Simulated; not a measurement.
# TmB6, r2SCAN +U: a self-consistent calculation at fixed positions

Program: an electronic-structure code (development build), plane waves with its own PAW datasets. The cell is a known structure type with other elements put in, at an estimated volume. It was generated, and needn't be a real material.

## Input

Lengths are in Å, energies in eV and positions fractional. Keys for the starting density, mixing and convergence are left out.

```yaml
crystal:
  lattice:
    - [4.10755588, 0.0, 0.0]
    - [0.0, 4.10755588, 0.0]
    - [0.0, 0.0, 4.10755588]
  atoms:
    - { symbol: Tm, position: [0.5, 0.5, 0.5] }
    - { symbol: B, position: [0.0, 0.0, 0.293] }
    - { symbol: B, position: [0.0, 0.0, 0.707] }
    - { symbol: B, position: [0.293, 0.0, 0.0] }
    - { symbol: B, position: [0.707, 0.0, 0.0] }
    - { symbol: B, position: [0.0, 0.293, 0.0] }
    - { symbol: B, position: [0.0, 0.707, 0.0] }
kpoints:
  mp_grid: { grid: [5, 5, 5], shift: [0.5, 0.5, 0.5] }
magnetization:
  spin_polarized: true
scf:
  occupations: { method: fermi_dirac, width: 0.0582 }
hamiltonian:
  pseudopotentials: { kind: paw }
  xc: r2scan
  hubbard:
    projectors: all-electron-ortho-atomic
    sites: [{ species: Tm, l: f, u: 2.96, j: 0.69 }]
basis:
  ecutwfc: 500
```

## Result

- Free energy: -13865.2910 eV per cell, -1980.7559 eV per atom (its zero depends on the PAW datasets)
- Energy extrapolated to zero smearing: -13865.2686 eV per cell
- Valence electrons: 41
- k-points at the start of the run: 63 (the crystal's symmetry wasn't imposed)
- Spin: collinear
- Total spin moment of the cell: about 1.3 μB

Electrons near each atom are the smooth valence density's integral over a sphere (radii in Å: Tm 1.40, B 1.15). The spheres may overlap, only waves up to 11 Å⁻¹ are summed, and the values aren't ionic charges. The spin moments are the program's own, from other spheres that don't overlap.

| Atom | Electrons | Spin moment, μB |
|---|---|---|
| Tm 1 | 20.70 | 1.36 |
| B 2 | 3.73 | 0.00 |
| B 3 | 3.73 | 0.00 |
| B 4 | 3.73 | 0.00 |
| B 5 | 3.73 | 0.00 |
| B 6 | 3.73 | 0.00 |
| B 7 | 3.73 | 0.00 |

Eigenvalues of the Hubbard occupation matrices (spin up; spin down):

- Tm 1 4f: 1.00 1.00 1.00 1.00 1.00 1.00 1.00; 0.01 0.65 0.99 0.99 1.00 1.00 1.00

Long-wave Fourier components of the smooth valence density, as its integral over the cell times exp(-iG·r), in electrons:

| h k l | d, Å | Re | Im |
|---|---|---|---|
| 0 0 1 | 4.108 | -11.1 | 0.00 |
| 0 1 0 | 4.108 | -11.1 | 0.00 |
| 1 0 0 | 4.108 | -11.1 | 0.00 |
| 0 1 1 | 2.905 | 16.7 | 0.00 |
| 0 1 -1 | 2.905 | 16.7 | 0.00 |
| 1 0 1 | 2.905 | 16.7 | 0.00 |
| 1 0 -1 | 2.905 | 16.7 | 0.00 |
| 1 1 0 | 2.905 | 16.7 | 0.00 |
| 1 -1 0 | 2.905 | 16.7 | 0.00 |
| 1 1 1 | 2.372 | -15.1 | 0.00 |
| 1 1 -1 | 2.372 | -15.1 | 0.00 |
| 1 -1 1 | 2.372 | -15.1 | 0.00 |
| 1 -1 -1 | 2.372 | -15.1 | 0.00 |
| 0 0 2 | 2.054 | 13.4 | 0.00 |

This state isn't known to be the ground state. An open f shell has many self-consistent states, and a run often ends in a higher one.
